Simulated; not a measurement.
# Na4Os2Cl10, r2SCAN: a self-consistent calculation at fixed positions

Program: an electronic-structure code (development build), plane waves with its own PAW datasets. The cell is a known structure type with other elements put in, at an estimated volume, with no exact symmetry. It was generated, and needn't be a real material.

## Input

Lengths are in Å, energies in eV and positions fractional. Keys for the starting density, mixing and convergence are left out.

```yaml
crystal:
  lattice:
    - [7.501051, 0.0, 0.0]
    - [0.030806, 6.694678, 0.0]
    - [-0.08707, -0.030847, 8.175384]
  atoms:
    - { symbol: Na, position: [0.49545, 0.00225, 0.18151] }
    - { symbol: Na, position: [0.02583, 0.48207, 0.4611] }
    - { symbol: Na, position: [0.56436, 0.03491, 0.69607] }
    - { symbol: Na, position: [0.9121, 0.53198, 0.92556] }
    - { symbol: Os, position: [0.3583, 0.57751, 0.90071] }
    - { symbol: Os, position: [0.10081, 0.05054, 0.81772] }
    - { symbol: Cl, position: [0.5152, 0.49078, 0.44723] }
    - { symbol: Cl, position: [0.00263, 0.97837, 0.16534] }
    - { symbol: Cl, position: [0.15118, 0.72784, 0.71837] }
    - { symbol: Cl, position: [0.87746, 0.23911, 0.6975] }
    - { symbol: Cl, position: [0.69406, 0.76303, 0.44098] }
    - { symbol: Cl, position: [0.33234, 0.20189, 0.44857] }
    - { symbol: Cl, position: [0.17832, 0.67985, 0.16638] }
    - { symbol: Cl, position: [0.82849, 0.25392, 0.18515] }
    - { symbol: Cl, position: [0.34582, 0.22999, 0.92446] }
    - { symbol: Cl, position: [0.61765, 0.75596, 0.93765] }
kpoints:
  mp_grid: { grid: [3, 3, 3], shift: [0.5, 0.5, 0.0] }
magnetization:
  spin_polarized: false
scf:
  occupations: { method: fermi_dirac, width: 0.1087 }
  lower_state_search: "off"
hamiltonian:
  pseudopotentials: { kind: paw }
  xc: r2scan
basis:
  ecutwfc: 500
```

## Result

- Free energy: -39592.5259 eV per cell, -2474.5329 eV per atom (its zero depends on the PAW datasets)
- Energy extrapolated to zero smearing: -39592.3008 eV per cell
- Valence electrons: 138
- k-points at the start of the run: 14
- Spin: not polarised

Electrons near each atom are the smooth valence density's integral over a sphere (radii in Å: Na 1.40, Os 1.40, Cl 1.28). The spheres may overlap, only waves up to 11 Å⁻¹ are summed, and the values aren't ionic charges.

| Atom | Electrons |
|---|---|
| Na 1 | 8.17 |
| Na 2 | 8.16 |
| Na 3 | 8.21 |
| Na 4 | 8.24 |
| Os 5 | 14.70 |
| Os 6 | 14.68 |
| Cl 7 | 6.12 |
| Cl 8 | 6.14 |
| Cl 9 | 6.37 |
| Cl 10 | 6.33 |
| Cl 11 | 6.17 |
| Cl 12 | 6.17 |
| Cl 13 | 6.18 |
| Cl 14 | 6.19 |
| Cl 15 | 6.38 |
| Cl 16 | 6.33 |

Long-wave Fourier components of the smooth valence density, as its integral over the cell times exp(-iG·r), in electrons:

| h k l | d, Å | Re | Im |
|---|---|---|---|
| 0 0 1 | 8.175 | 17.2 | 18.2 |
| 1 0 0 | 7.500 | 2.31 | -14.5 |
| 0 1 0 | 6.695 | 1.08 | 1.07 |
| 1 0 -1 | 5.556 | -8.45 | -14.5 |
| 1 0 1 | 5.498 | 11.5 | -5.86 |
| 0 1 -1 | 5.189 | 1.61 | 6.25 |
| 0 1 1 | 5.170 | 3.80 | 9.61 |
| 1 1 0 | 5.006 | -2.03 | -2.96 |
| 1 -1 0 | 4.983 | -5.36 | 7.77 |
| 1 1 -1 | 4.288 | 8.09 | -10.3 |
| 1 -1 -1 | 4.263 | 5.00 | -2.85 |
| 1 1 1 | 4.250 | 17.4 | 3.33 |
| 1 -1 1 | 4.247 | -0.54 | 9.56 |
| 0 0 2 | 4.088 | -2.53 | 18.5 |

This state isn't known to be the ground state.
